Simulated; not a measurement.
# H4I6O2K2, r2SCAN: a self-consistent calculation at fixed positions

Program: an electronic-structure code (development build), plane waves with its own PAW datasets. The cell is strained, with displaced atoms. It was generated, and needn't be a real material.

## Input

Lengths are in Å, energies in eV and positions fractional. Keys for the starting density, mixing and convergence are left out.

```yaml
crystal:
  lattice:
    - [4.672148, -0.059127, -0.060052]
    - [-0.128333, 10.112317, -0.074578]
    - [0.207112, -0.06822, 8.569092]
  atoms:
    - { symbol: H, position: [0.388906, 0.787116, 0.364198] }
    - { symbol: H, position: [0.878881, 0.209614, 0.86876] }
    - { symbol: H, position: [0.383026, 0.652648, 0.334469] }
    - { symbol: H, position: [0.889009, 0.355671, 0.829246] }
    - { symbol: I, position: [0.361244, 0.03163, 0.998294] }
    - { symbol: I, position: [0.893285, 0.971718, 0.503348] }
    - { symbol: O, position: [0.392729, 0.736346, 0.298284] }
    - { symbol: O, position: [0.894778, 0.268514, 0.796722] }
    - { symbol: I, position: [0.921682, 0.449661, 0.408317] }
    - { symbol: I, position: [0.406965, 0.544351, 0.90267] }
    - { symbol: K, position: [0.900298, 0.761658, 0.121643] }
    - { symbol: K, position: [0.41405, 0.233243, 0.614412] }
    - { symbol: I, position: [0.163107, 0.242929, 0.200559] }
    - { symbol: I, position: [0.666338, 0.756404, 0.701168] }
kpoints:
  mp_grid: { grid: [4, 2, 2], shift: [0.0, 0.0, 0.5] }
magnetization:
  spin_polarized: false
scf:
  occupations: { method: fermi_dirac }
  lower_state_search: "off"
hamiltonian:
  pseudopotentials: { kind: paw }
  xc: r2scan
basis:
  ecutwfc: 500
```

## Result

- Free energy: -49459.7447 eV per cell, -3532.8389 eV per atom (its zero depends on the PAW datasets)
- Energy extrapolated to zero smearing: -49459.7446 eV per cell
- Valence electrons: 136
- k-points at the start of the run: 8
- Spin: not polarised

Electrons near each atom are the smooth valence density's integral over a sphere (radii in Å: H 0.66, I 1.40, O 0.95, K 1.40). The spheres may overlap, only waves up to 11 Å⁻¹ are summed, and the values aren't ionic charges.

| Atom | Electrons |
|---|---|
| H 1 | 1.79 |
| H 2 | 1.35 |
| H 3 | 1.22 |
| H 4 | 1.17 |
| I 5 | 15.07 |
| I 6 | 15.06 |
| O 7 | 6.28 |
| O 8 | 6.16 |
| I 9 | 15.07 |
| I 10 | 15.05 |
| K 11 | 7.81 |
| K 12 | 7.81 |
| I 13 | 14.99 |
| I 14 | 14.97 |

Long-wave Fourier components of the smooth valence density, as the integral over the cell of the density times exp(-iG·r), in electrons:

| h k l | d, Å | Re | Im |
|---|---|---|---|
| 0 1 0 | 10.109 | 1.86 | -0.84 |
| 0 0 1 | 8.570 | -0.57 | 0.73 |
| 0 1 -1 | 6.587 | 9.84 | -1.09 |
| 0 1 1 | 6.488 | -10.0 | -1.42 |
| 0 2 0 | 5.054 | -4.99 | 0.10 |
| 1 0 0 | 4.671 | 2.45 | -2.43 |
| 0 2 -1 | 4.383 | -4.66 | -21.1 |
| 0 2 1 | 4.325 | 5.11 | -18.3 |
| 0 0 2 | 4.285 | 5.88 | 4.33 |
| 1 -1 0 | 4.281 | 21.4 | 14.5 |
| 1 1 0 | 4.200 | -19.1 | -16.2 |
| 1 0 1 | 4.121 | -36.9 | -48.4 |
| 1 0 -1 | 4.083 | -4.59 | -4.97 |
| 0 1 -2 | 3.967 | 15.5 | 23.5 |

This state isn't known to be the ground state.
